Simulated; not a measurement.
# Ga8, r2SCAN: a self-consistent calculation at fixed positions

Program: an electronic-structure code (development build), plane waves with its own PAW datasets. The system is an isolated atom, molecule or cluster in a periodic box.

## Input

Lengths are in Å, energies in eV and positions fractional. Keys for the starting density, mixing and convergence are left out.

```yaml
crystal:
  lattice:
    - [11.718993, 0.0, 0.0]
    - [0.0, 11.239551, 0.0]
    - [0.0, 0.0, 12.667778]
  atoms:
    - { symbol: Ga, position: [0.467794093, 0.486381742, 0.526844] }
    - { symbol: Ga, position: [0.398559268, 0.678646434, 0.46463005] }
    - { symbol: Ga, position: [0.475811338, 0.313305363, 0.422259604] }
    - { symbol: Ga, position: [0.632577722, 0.624956775, 0.540424693] }
    - { symbol: Ga, position: [0.538228403, 0.484248413, 0.716439522] }
    - { symbol: Ga, position: [0.300487552, 0.538282936, 0.63947566] }
    - { symbol: Ga, position: [0.331452977, 0.686694637, 0.277981785] }
    - { symbol: Ga, position: [0.699512448, 0.619975174, 0.722018215] }
kpoints:
  mp_grid: { grid: [1, 1, 1], shift: [0.0, 0.0, 0.0] }
magnetization:
  spin_polarized: false
scf:
  occupations: { method: fermi_dirac }
  lower_state_search: "off"
hamiltonian:
  pseudopotentials: { kind: paw }
  xc: r2scan
basis:
  ecutwfc: 500
```

## Result

- Free energy: -30312.2526 eV per cell, -3789.0316 eV per atom (its zero depends on the PAW datasets)
- Energy extrapolated to zero smearing: -30312.1879 eV per cell
- Valence electrons: 104
- k-points at the start of the run: 1
- Spin: not polarised

Electrons near each atom are the smooth valence density's integral over a sphere (radii in Å: Ga 1.40). The spheres may overlap, only waves up to 11 Å⁻¹ are summed, and the values aren't ionic charges.

| Atom | Electrons |
|---|---|
| Ga 1 | 12.34 |
| Ga 2 | 11.89 |
| Ga 3 | 11.65 |
| Ga 4 | 11.88 |
| Ga 5 | 11.85 |
| Ga 6 | 11.69 |
| Ga 7 | 11.60 |
| Ga 8 | 11.82 |

Long-wave Fourier components of the smooth valence density, as its integral over the cell times exp(-iG·r), in electrons:

| h k l | d, Å | Re | Im |
|---|---|---|---|
| 0 0 1 | 12.668 | -63.5 | 18.8 |
| 1 0 0 | 11.719 | -69.7 | -10.5 |
| 0 1 0 | 11.240 | -70.5 | 29.5 |
| 1 0 1 | 8.602 | 26.7 | 0.35 |
| 1 0 -1 | 8.602 | 67.1 | 17.8 |
| 0 1 1 | 8.407 | 39.2 | -39.4 |
| 0 1 -1 | 8.407 | 45.5 | 12.7 |
| 1 1 0 | 8.112 | 50.3 | -6.40 |
| 1 -1 0 | 8.112 | 44.2 | 14.4 |
| 1 1 1 | 6.831 | -21.6 | -2.51 |
| 1 1 -1 | 6.831 | -41.0 | 1.50 |
| 1 -1 1 | 6.831 | -22.6 | 20.9 |
| 1 -1 -1 | 6.831 | -37.4 | -42.5 |
| 0 0 2 | 6.334 | 3.94 | -11.2 |

This state isn't known to be the ground state.
